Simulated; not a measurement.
# Cl8Cr2, r2SCAN +U: a self-consistent calculation at fixed positions

Program: an electronic-structure code (development build), plane waves with its own PAW datasets. The cell is a slab in vacuum. It was generated, and needn't be a real material.

## Input

Lengths are in Å, energies in eV and positions fractional. Keys for the starting density, mixing and convergence are left out.

```yaml
crystal:
  lattice:
    - [6.893961, 0.0, 0.0]
    - [-3.352604, -6.258147, 0.0]
    - [0.0, 0.0, 16.951916]
  atoms:
    - { symbol: Cl, position: [0.776605, 0.330639, 0.023993] }
    - { symbol: Cl, position: [0.254601, 0.296991, 0.334889] }
    - { symbol: Cl, position: [0.566002, 0.51495, 0.161437] }
    - { symbol: Cl, position: [0.061917, 0.485338, 0.202732] }
    - { symbol: Cl, position: [0.706896, 0.136456, 0.338689] }
    - { symbol: Cl, position: [0.428265, 0.975091, 0.156116] }
    - { symbol: Cl, position: [0.919002, 0.967347, 0.195333] }
    - { symbol: Cl, position: [0.225982, 0.157887, 0.022674] }
    - { symbol: Cr, position: [0.485133, 0.727159, 0.265354], spin: 3.0 }
    - { symbol: Cr, position: [0.992921, 0.736684, 0.089385], spin: -3.0 }
kpoints:
  mp_grid: { grid: [3, 3, 1], shift: [0.0, 0.5, 0.0] }
magnetization:
  spin_polarized: true
scf:
  occupations: { method: fermi_dirac }
hamiltonian:
  pseudopotentials: { kind: paw }
  xc: r2scan
  hubbard:
    projectors: atomic
    sites: [{ species: Cr, l: d, u: 2.06, j: 0.77 }]
basis:
  ecutwfc: 500
```

## Result

- Free energy: -15434.4916 eV per cell, -1543.4492 eV per atom (its zero depends on the PAW datasets)
- Energy extrapolated to zero smearing: -15434.3760 eV per cell
- Valence electrons: 84
- k-points at the start of the run: 5
- Spin: collinear
- Total spin moment of the cell: about -4.0 μB

Electrons near each atom are the smooth valence density's integral over a sphere (radii in Å: Cl 1.28, Cr 1.40). The spheres may overlap, only waves up to 11 Å⁻¹ are summed, and the values aren't ionic charges. The spin moments are the program's own, from other spheres that don't overlap.

| Atom | Electrons | Spin moment, μB |
|---|---|---|
| Cl 1 | 5.99 | 0.47 |
| Cl 2 | 5.95 | 0.57 |
| Cl 3 | 6.06 | 0.35 |
| Cl 4 | 6.02 | 0.42 |
| Cl 5 | 5.97 | 0.50 |
| Cl 6 | 6.02 | 0.40 |
| Cl 7 | 6.04 | 0.41 |
| Cl 8 | 5.96 | 0.53 |
| Cr 9 | 12.43 | -3.54 |
| Cr 10 | 12.41 | -3.64 |

Long-wave Fourier components of the smooth valence density, as the integral over the cell of the density times exp(-iG·r), in electrons:

| h k l | d, Å | Re | Im |
|---|---|---|---|
| 0 0 1 | 16.952 | 28.5 | -59.2 |
| 0 0 2 | 8.476 | -16.3 | -20.9 |
| 0 1 0 | 6.258 | -0.34 | 5.70 |
| 1 0 0 | 6.077 | 0.07 | -0.37 |
| 1 -1 0 | 6.000 | 0.62 | 0.58 |
| 0 1 1 | 5.871 | 8.86 | 6.05 |
| 0 1 -1 | 5.871 | -11.1 | 4.56 |
| 1 0 1 | 5.720 | 10.9 | 6.24 |
| 1 0 -1 | 5.720 | 12.1 | -4.95 |
| 1 -1 1 | 5.656 | 8.95 | -19.0 |
| 1 -1 -1 | 5.656 | -10.0 | -17.1 |
| 0 0 3 | 5.651 | 2.90 | -1.14 |
| 0 1 2 | 5.035 | 17.1 | -10.1 |
| 0 1 -2 | 5.035 | -14.2 | -13.9 |

This state isn't known to be the ground state.
